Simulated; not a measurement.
# F6CaNb, revPBE: a self-consistent calculation at fixed positions

Program: an electronic-structure code (development build), plane waves with its own PAW datasets. The cell is a known structure type with other elements put in, at an estimated volume. It was generated, and needn't be a real material.

## Input

Lengths are in Å, energies in eV and positions fractional. Keys for the starting density, mixing and convergence are left out.

```yaml
crystal:
  lattice:
    - [5.728714, 0.0, 0.0]
    - [-2.864357, 4.961218, 0.0]
    - [-2.864357, 1.653739, 4.957751]
  atoms:
    - { symbol: F, position: [0.3454, 0.2543, 0.2598] }
    - { symbol: F, position: [0.7457, 0.8313, 0.2598] }
    - { symbol: F, position: [0.1687, 0.6546, 0.2598] }
    - { symbol: F, position: [0.6546, 0.7457, 0.7402] }
    - { symbol: F, position: [0.2543, 0.1687, 0.7402] }
    - { symbol: F, position: [0.8313, 0.3454, 0.7402] }
    - { symbol: Ca, position: [0.0, 0.0, 0.0] }
    - { symbol: Nb, position: [0.5, 0.5, 0.5] }
kpoints:
  mp_grid: { grid: [4, 4, 4], shift: [0.0, 0.0, 0.5] }
magnetization:
  spin_polarized: false
scf:
  occupations: { method: fermi_dirac }
  lower_state_search: "off"
hamiltonian:
  pseudopotentials: { kind: paw }
  xc: revpbe
basis:
  ecutwfc: 420
```

## Result

- Free energy: -11246.1688 eV per cell, -1405.7711 eV per atom (its zero depends on the PAW datasets)
- Energy extrapolated to zero smearing: -11246.0357 eV per cell
- Valence electrons: 65
- k-points at the start of the run: 12
- Spin: not polarised

Electrons near each atom are the smooth valence density's integral over a sphere (radii in Å: F 0.96, Ca 1.40, Nb 1.40). The spheres may overlap, only waves up to 11 Å⁻¹ are summed, and the values aren't ionic charges.

| Atom | Electrons |
|---|---|
| F 1 | 6.72 |
| F 2 | 6.72 |
| F 3 | 6.72 |
| F 4 | 6.72 |
| F 5 | 6.72 |
| F 6 | 6.72 |
| Ca 7 | 8.73 |
| Nb 8 | 11.25 |

Long-wave Fourier components of the smooth valence density, as the integral over the cell of the density times exp(-iG·r), in electrons:

| h k l | d, Å | Re | Im |
|---|---|---|---|
| 0 0 1 | 4.958 | -4.33 | 0.00 |
| 0 1 0 | 4.706 | -3.15 | 0.00 |
| 1 0 0 | 4.706 | -3.15 | 0.00 |
| 1 -1 -1 | 4.706 | -3.15 | 0.00 |
| 0 1 1 | 4.127 | 24.2 | 0.00 |
| 1 0 -1 | 4.127 | 24.2 | 0.00 |
| 1 -1 0 | 4.127 | 24.2 | 0.00 |
| 0 1 -1 | 2.975 | 4.58 | 0.00 |
| 1 0 1 | 2.975 | 4.58 | 0.00 |
| 1 -1 -2 | 2.975 | 4.58 | 0.00 |
| 2 -1 -1 | 2.864 | -1.65 | 0.00 |
| 1 1 0 | 2.864 | -1.65 | 0.00 |
| 1 -2 -1 | 2.864 | -1.65 | 0.00 |
| 0 1 2 | 2.551 | -0.44 | 0.00 |

This state isn't known to be the ground state.
